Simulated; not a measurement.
# Si4Ru6La2, PBE with spin-orbit coupling: a self-consistent calculation at fixed positions

Program: an electronic-structure code (development build), plane waves with its own PAW datasets. The cell is strained, with displaced atoms. It was generated, and needn't be a real material.

## Input

Lengths are in Å, energies in eV and positions fractional. Keys for the starting density, mixing and convergence are left out.

```yaml
crystal:
  lattice:
    - [2.864148, 4.974157, -0.073626]
    - [-2.950314, 5.023905, 0.007206]
    - [-0.101396, -0.048103, 7.008305]
  atoms:
    - { symbol: Si, position: [0.3477, 0.314475, 0.008187] }
    - { symbol: Si, position: [0.684631, 0.636138, 0.505571] }
    - { symbol: Si, position: [0.676922, 0.663577, 0.998311] }
    - { symbol: Si, position: [0.371886, 0.331018, 0.505418] }
    - { symbol: Ru, position: [0.482092, 0.502991, 0.259571] }
    - { symbol: Ru, position: [0.487674, 0.986055, 0.766025] }
    - { symbol: Ru, position: [0.029532, 0.4721, 0.243926] }
    - { symbol: Ru, position: [0.527598, 0.486157, 0.754779] }
    - { symbol: Ru, position: [0.516455, 0.012742, 0.249161] }
    - { symbol: Ru, position: [0.975328, 0.523752, 0.752147] }
    - { symbol: La, position: [0.006327, 0.999508, 0.989305] }
    - { symbol: La, position: [0.974276, 0.99627, 0.499512] }
kpoints:
  mp_grid: { grid: [4, 4, 3], shift: [0.0, 0.0, 0.0] }
magnetization:
  noncollinear: true
  spin_orbit: true
scf:
  occupations: { method: fermi_dirac }
hamiltonian:
  pseudopotentials: { kind: paw_fr }
  xc: pbe
basis:
  ecutwfc: 420
```

## Result

- Free energy: -50341.8244 eV per cell, -4195.1520 eV per atom (its zero depends on the PAW datasets)
- Energy extrapolated to zero smearing: -50341.6448 eV per cell
- Valence electrons: 134
- k-points at the start of the run: 26
- Spin: spinor wavefunctions, with every site's spin moment under 0.01 μB

Electrons near each atom are the smooth valence density's integral over a sphere (radii in Å: Si 1.40, Ru 1.40, La 1.40). The spheres may overlap, only waves up to 11 Å⁻¹ are summed, and the values aren't ionic charges.

| Atom | Electrons |
|---|---|
| Si 1 | 4.17 |
| Si 2 | 4.05 |
| Si 3 | 4.14 |
| Si 4 | 4.06 |
| Ru 5 | 15.48 |
| Ru 6 | 15.38 |
| Ru 7 | 15.37 |
| Ru 8 | 15.51 |
| Ru 9 | 15.39 |
| Ru 10 | 15.45 |
| La 11 | 8.23 |
| La 12 | 8.24 |

Long-wave Fourier components of the smooth valence density, as its integral over the cell times exp(-iG·r), in electrons:

| h k l | d, Å | Re | Im |
|---|---|---|---|
| 0 0 1 | 7.006 | 1.83 | 0.62 |
| 0 1 0 | 5.063 | -16.7 | -1.44 |
| 1 1 0 | 4.998 | -16.1 | 1.66 |
| 1 0 0 | 4.987 | -17.2 | 2.37 |
| 0 1 1 | 4.139 | -3.32 | 0.23 |
| 1 0 -1 | 4.124 | 5.46 | -2.07 |
| 1 1 -1 | 4.096 | -9.66 | -2.18 |
| 0 1 -1 | 4.069 | 6.32 | -0.24 |
| 1 1 1 | 4.042 | 3.82 | -1.32 |
| 1 0 1 | 4.004 | -5.54 | -0.90 |
| 0 0 2 | 3.503 | -49.1 | 3.90 |
| 1 2 0 | 2.913 | -7.42 | 0.42 |
| 1 0 -2 | 2.910 | 24.0 | 3.50 |
| 1 -1 0 | 2.906 | -7.18 | -0.94 |

This state isn't known to be the ground state.
